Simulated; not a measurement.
# O2Eu2Cl2, a composed functional: a self-consistent calculation at fixed positions

Program: an electronic-structure code (development build), plane waves with its own PAW datasets. The cell is a slab in vacuum. It was generated, and needn't be a real material.

## Input

Lengths are in Å, energies in eV and positions fractional. Keys for the starting density, mixing and convergence are left out.

```yaml
crystal:
  lattice:
    - [3.872651, 0.0, 0.0]
    - [0.083269, 7.639506, 0.0]
    - [0.0, 0.0, 19.58905048]
  atoms:
    - { symbol: O, position: [0.028233, 0.025771, 0.43391588] }
    - { symbol: O, position: [0.528798, 0.152791, 0.51472407] }
    - { symbol: Eu, position: [0.012706, 0.034828, 0.5425769], spin: 7.0 }
    - { symbol: Eu, position: [0.483435, 0.420091, 0.56608412], spin: 7.0 }
    - { symbol: Cl, position: [0.983075, 0.418677, 0.4517386] }
    - { symbol: Cl, position: [0.480836, 0.751952, 0.49255575] }
kpoints:
  mp_grid: { grid: [5, 3, 1], shift: [0.0, 0.0, 0.0] }
magnetization:
  spin_polarized: true
scf:
  occupations: { method: gaussian, width: 0.2 }
hamiltonian:
  pseudopotentials: { kind: paw }
  xc: { exchange: { rpbe: 0.53, b88: 0.47 }, correlation: pbe }
efield:
  axis: 3
  dipole_correction: true
basis:
  ecutwfc: 420
```

## Result

- Free energy: -20877.8580 eV per cell, -3479.6430 eV per atom (its zero depends on the PAW datasets)
- Energy extrapolated to zero smearing: -20877.7972 eV per cell
- Valence electrons: 60
- k-points at the start of the run: 8
- Spin: collinear
- Total spin moment of the cell: about 12.0 μB

Electrons near each atom are the smooth valence density's integral over a sphere (radii in Å: O 0.95, Eu 1.40, Cl 1.28). The spheres may overlap, only waves up to 11 Å⁻¹ are summed, and the values aren't ionic charges. The spin moments are the program's own, from other spheres that don't overlap.

| Atom | Electrons | Spin moment, μB |
|---|---|---|
| O 1 | 5.27 | -1.20 |
| O 2 | 5.64 | -0.24 |
| Eu 3 | 15.02 | 6.04 |
| Eu 4 | 14.81 | 6.45 |
| Cl 5 | 6.11 | -0.15 |
| Cl 6 | 6.16 | -0.10 |

Long-wave Fourier components of the smooth valence density, as the integral over the cell of the density times exp(-iG·r), in electrons:

| h k l | d, Å | Re | Im |
|---|---|---|---|
| 0 0 1 | 19.589 | -56.3 | 6.67 |
| 0 0 2 | 9.794 | 46.1 | -11.9 |
| 0 1 0 | 7.639 | 5.14 | -13.1 |
| 0 1 1 | 7.117 | -2.21 | 10.2 |
| 0 1 -1 | 7.117 | -8.72 | 13.7 |
| 0 0 3 | 6.530 | -32.1 | 14.8 |
| 0 1 2 | 6.024 | 0.46 | -6.28 |
| 0 1 -2 | 6.024 | 12.0 | -11.5 |
| 0 1 3 | 4.964 | 0.14 | 2.74 |
| 0 1 -3 | 4.964 | -14.3 | 6.83 |
| 0 0 4 | 4.897 | 17.3 | -15.5 |
| 0 1 4 | 4.123 | -0.02 | -0.56 |
| 0 1 -4 | 4.123 | 14.9 | -0.67 |
| 0 0 5 | 3.918 | -4.21 | 14.3 |

This state isn't known to be the ground state.
